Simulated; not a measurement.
# Pb6Tb2, PBE: a self-consistent calculation at fixed positions

Program: an electronic-structure code (development build), plane waves with its own PAW datasets. The cell matches entry 1538899 of the Crystallography Open Database, at 0.977 times its volume per atom.

## Input

Lengths are in Å, energies in eV and positions fractional. Keys for the starting density, mixing and convergence are left out.

```yaml
crystal:
  lattice:
    - [4.77217748, 4.77217748, 0.0]
    - [4.77217748, -4.77217748, 0.0]
    - [0.0, 0.0, 4.77217748]
  atoms:
    - { symbol: Pb, position: [0.25, 0.75, 0.5], spin: 0.0 }
    - { symbol: Pb, position: [0.75, 0.25, 0.5], spin: 0.0 }
    - { symbol: Pb, position: [0.25, 0.25, 0.5], spin: 0.0 }
    - { symbol: Pb, position: [0.75, 0.75, 0.5], spin: 0.0 }
    - { symbol: Pb, position: [0.0, 0.5, 0.0], spin: 0.0 }
    - { symbol: Pb, position: [0.5, 0.0, 0.0], spin: 0.0 }
    - { symbol: Tb, position: [0.0, 0.0, 0.0], spin: 6.0 }
    - { symbol: Tb, position: [0.5, 0.5, 0.0], spin: -6.0 }
kpoints:
  mp_grid: { grid: [3, 3, 4], shift: [0.5, 0.5, 0.5] }
magnetization:
  spin_polarized: true
scf:
  occupations: { method: methfessel_paxton, width: 0.0167 }
hamiltonian:
  pseudopotentials: { kind: paw }
  xc: pbe
basis:
  ecutwfc: 420
```

## Result

- Free energy: -91328.3007 eV per cell, -11416.0376 eV per atom (its zero depends on the PAW datasets)
- Energy extrapolated to zero smearing: -91328.3005 eV per cell
- Valence electrons: 122
- k-points at the start of the run: 6
- Spin: collinear
- Total spin moment of the cell: about 0.0 μB

Electrons near each atom are the smooth valence density's integral over a sphere (radii in Å: Pb 1.40, Tb 1.40). The spheres may overlap, only waves up to 11 Å⁻¹ are summed, and the values aren't ionic charges. The spin moments are the program's own, from other spheres that don't overlap.

| Atom | Electrons | Spin moment, μB |
|---|---|---|
| Pb 1 | 12.09 | 0.00 |
| Pb 2 | 12.09 | 0.00 |
| Pb 3 | 12.09 | 0.00 |
| Pb 4 | 12.09 | 0.00 |
| Pb 5 | 12.10 | 0.00 |
| Pb 6 | 12.10 | 0.00 |
| Tb 7 | 16.76 | 5.71 |
| Tb 8 | 16.76 | -5.71 |

Long-wave Fourier components of the smooth valence density, as its integral over the cell times exp(-iG·r), in electrons:

| h k l | d, Å | Re | Im |
|---|---|---|---|
| 0 0 1 | 4.772 | 8.90 | 0.00 |
| 1 1 0 | 4.772 | 8.90 | 0.00 |
| 1 -1 0 | 4.772 | 8.90 | 0.00 |
| 0 2 0 | 3.374 | 8.19 | 0.00 |
| 1 1 1 | 3.374 | 8.18 | 0.00 |
| 1 1 -1 | 3.374 | 8.18 | 0.00 |
| 1 -1 1 | 3.374 | 8.18 | 0.00 |
| 1 -1 -1 | 3.374 | 8.18 | 0.00 |
| 2 0 0 | 3.374 | 8.19 | 0.00 |
| 0 2 1 | 2.755 | 62.3 | 0.00 |
| 0 2 -1 | 2.755 | 62.3 | 0.00 |
| 2 0 1 | 2.755 | 62.3 | 0.00 |
| 2 0 -1 | 2.755 | 62.3 | 0.00 |
| 0 0 2 | 2.386 | 52.6 | 0.00 |

This state isn't known to be the ground state. An open f shell has many self-consistent states, and a run often ends in a higher one.
